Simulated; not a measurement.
# Na2Ge2Al2, a composed functional: a self-consistent calculation at fixed positions

Program: an electronic-structure code (development build), plane waves with its own PAW datasets. The cell is strained, with displaced atoms. It was generated, and needn't be a real material.

## Input

Lengths are in Å, energies in eV and positions fractional. Keys for the starting density, mixing and convergence are left out.

```yaml
crystal:
  lattice:
    - [4.124658, 0.025285, -0.011621]
    - [0.025285, 4.153293, 0.00729]
    - [-0.020728, 0.013003, 7.372291]
  atoms:
    - { symbol: Na, position: [0.2566, 0.276441, 0.614626] }
    - { symbol: Na, position: [0.737142, 0.754621, 0.39006] }
    - { symbol: Ge, position: [0.235165, 0.257979, 0.221286] }
    - { symbol: Ge, position: [0.752272, 0.749542, 0.783116] }
    - { symbol: Al, position: [0.757568, 0.254065, 0.008385] }
    - { symbol: Al, position: [0.235082, 0.765126, 0.995205] }
kpoints:
  mp_grid: { grid: [5, 4, 3], shift: [0.5, 0.5, 0.5] }
magnetization:
  spin_polarized: false
scf:
  occupations: { method: fermi_dirac, width: 0.0247 }
  lower_state_search: "off"
hamiltonian:
  pseudopotentials: { kind: paw }
  xc: { exchange: r2scan, correlation: pbesol }
basis:
  ecutwfc: 500
```

## Result

- Free energy: -12684.1056 eV per cell, -2114.0176 eV per atom (its zero depends on the PAW datasets)
- Energy extrapolated to zero smearing: -12684.1056 eV per cell
- Valence electrons: 52
- k-points at the start of the run: 30
- Spin: not polarised

Electrons near each atom are the smooth valence density's integral over a sphere (radii in Å: Na 1.40, Ge 1.40, Al 1.40). The spheres may overlap, only waves up to 11 Å⁻¹ are summed, and the values aren't ionic charges.

| Atom | Electrons |
|---|---|
| Na 1 | 8.27 |
| Na 2 | 8.28 |
| Ge 3 | 13.12 |
| Ge 4 | 13.12 |
| Al 5 | 2.11 |
| Al 6 | 2.11 |

Long-wave Fourier components of the smooth valence density, as the integral over the cell of the density times exp(-iG·r), in electrons:

| h k l | d, Å | Re | Im |
|---|---|---|---|
| 0 0 1 | 7.372 | -3.10 | 0.06 |
| 0 1 0 | 4.153 | -1.53 | 0.11 |
| 1 0 0 | 4.124 | 0.50 | 0.04 |
| 0 0 2 | 3.686 | -16.0 | 0.45 |
| 0 1 1 | 3.624 | -11.5 | -0.32 |
| 0 1 -1 | 3.613 | 12.8 | 0.49 |
| 1 0 -1 | 3.608 | 12.9 | 0.85 |
| 1 0 1 | 3.591 | -10.8 | -0.49 |
| 1 1 0 | 2.945 | -31.5 | 0.68 |
| 1 -1 0 | 2.909 | 31.3 | 2.67 |
| 0 1 2 | 2.762 | -19.3 | 1.96 |
| 1 0 -2 | 2.756 | 18.6 | 1.02 |
| 0 1 -2 | 2.752 | 20.0 | -0.82 |
| 1 0 2 | 2.741 | -20.5 | 0.03 |

This state isn't known to be the ground state.
